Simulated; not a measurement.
# Tl4Ca2O8, r2SCAN: a self-consistent calculation at fixed positions

Program: an electronic-structure code (development build), plane waves with its own PAW datasets. The cell is strained, with displaced atoms. It was generated, and needn't be a real material.

## Input

Lengths are in Å, energies in eV and positions fractional. Keys for the starting density, mixing and convergence are left out.

```yaml
crystal:
  lattice:
    - [3.250943, 0.000889, 0.000558]
    - [1.623998, -5.382623, -0.001326]
    - [-0.001758, -0.003052, -10.236838]
  atoms:
    - { symbol: Tl, position: [0.342656, 0.274293, 0.928139] }
    - { symbol: Tl, position: [0.623783, 0.734211, 0.425712] }
    - { symbol: Tl, position: [0.580956, 0.751643, 0.080566] }
    - { symbol: Tl, position: [0.419509, 0.282263, 0.565525] }
    - { symbol: Ca, position: [0.080945, 0.767851, 0.761688] }
    - { symbol: Ca, position: [0.910099, 0.212808, 0.237669] }
    - { symbol: O, position: [0.281812, 0.42252, 0.364359] }
    - { symbol: O, position: [0.717038, 0.561613, 0.870632] }
    - { symbol: O, position: [0.715159, 0.554789, 0.612415] }
    - { symbol: O, position: [0.28857, 0.435717, 0.143783] }
    - { symbol: O, position: [0.001278, 0.010439, 0.010307] }
    - { symbol: O, position: [0.003049, 0.002077, 0.497631] }
    - { symbol: O, position: [0.441136, 0.065616, 0.760515] }
    - { symbol: O, position: [0.538084, 0.913909, 0.251242] }
kpoints:
  mp_grid: { grid: [6, 4, 2], shift: [0.0, 0.5, 0.0] }
magnetization:
  spin_polarized: false
scf:
  occupations: { method: fermi_dirac, width: 0.0667 }
  lower_state_search: "off"
hamiltonian:
  pseudopotentials: { kind: paw }
  xc: r2scan
basis:
  ecutwfc: 500
```

## Result

- Free energy: -54024.1747 eV per cell, -3858.8696 eV per atom (its zero depends on the PAW datasets)
- Energy extrapolated to zero smearing: -54024.1739 eV per cell
- Valence electrons: 120
- k-points at the start of the run: 24
- Spin: not polarised

Electrons near each atom are the smooth valence density's integral over a sphere (radii in Å: Tl 1.40, Ca 1.40, O 0.95). The spheres may overlap, only waves up to 11 Å⁻¹ are summed, and the values aren't ionic charges.

| Atom | Electrons |
|---|---|
| Tl 1 | 11.41 |
| Tl 2 | 11.45 |
| Tl 3 | 11.51 |
| Tl 4 | 11.41 |
| Ca 5 | 8.70 |
| Ca 6 | 8.79 |
| O 7 | 5.64 |
| O 8 | 5.67 |
| O 9 | 5.70 |
| O 10 | 5.63 |
| O 11 | 5.70 |
| O 12 | 5.65 |
| O 13 | 5.70 |
| O 14 | 5.82 |

Long-wave Fourier components of the smooth valence density, as its integral over the cell times exp(-iG·r), in electrons:

| h k l | d, Å | Re | Im |
|---|---|---|---|
| 0 0 1 | 10.237 | 0.63 | -2.64 |
| 0 1 0 | 5.383 | -1.23 | -0.25 |
| 0 0 2 | 5.118 | 7.38 | 0.48 |
| 0 1 1 | 4.766 | 3.16 | -1.58 |
| 0 1 -1 | 4.763 | 1.53 | 1.28 |
| 0 1 2 | 3.710 | -3.12 | -1.82 |
| 0 1 -2 | 3.708 | -1.68 | -1.11 |
| 0 0 3 | 3.412 | -7.09 | 0.95 |
| 1 0 0 | 3.113 | -15.0 | -1.33 |
| 1 1 0 | 3.112 | -11.2 | -1.31 |
| 1 0 -1 | 2.978 | -1.46 | -4.80 |
| 1 0 1 | 2.978 | 4.88 | -2.35 |
| 1 1 -1 | 2.977 | 5.69 | -1.95 |
| 1 1 1 | 2.977 | -8.27 | -2.36 |

This state isn't known to be the ground state.
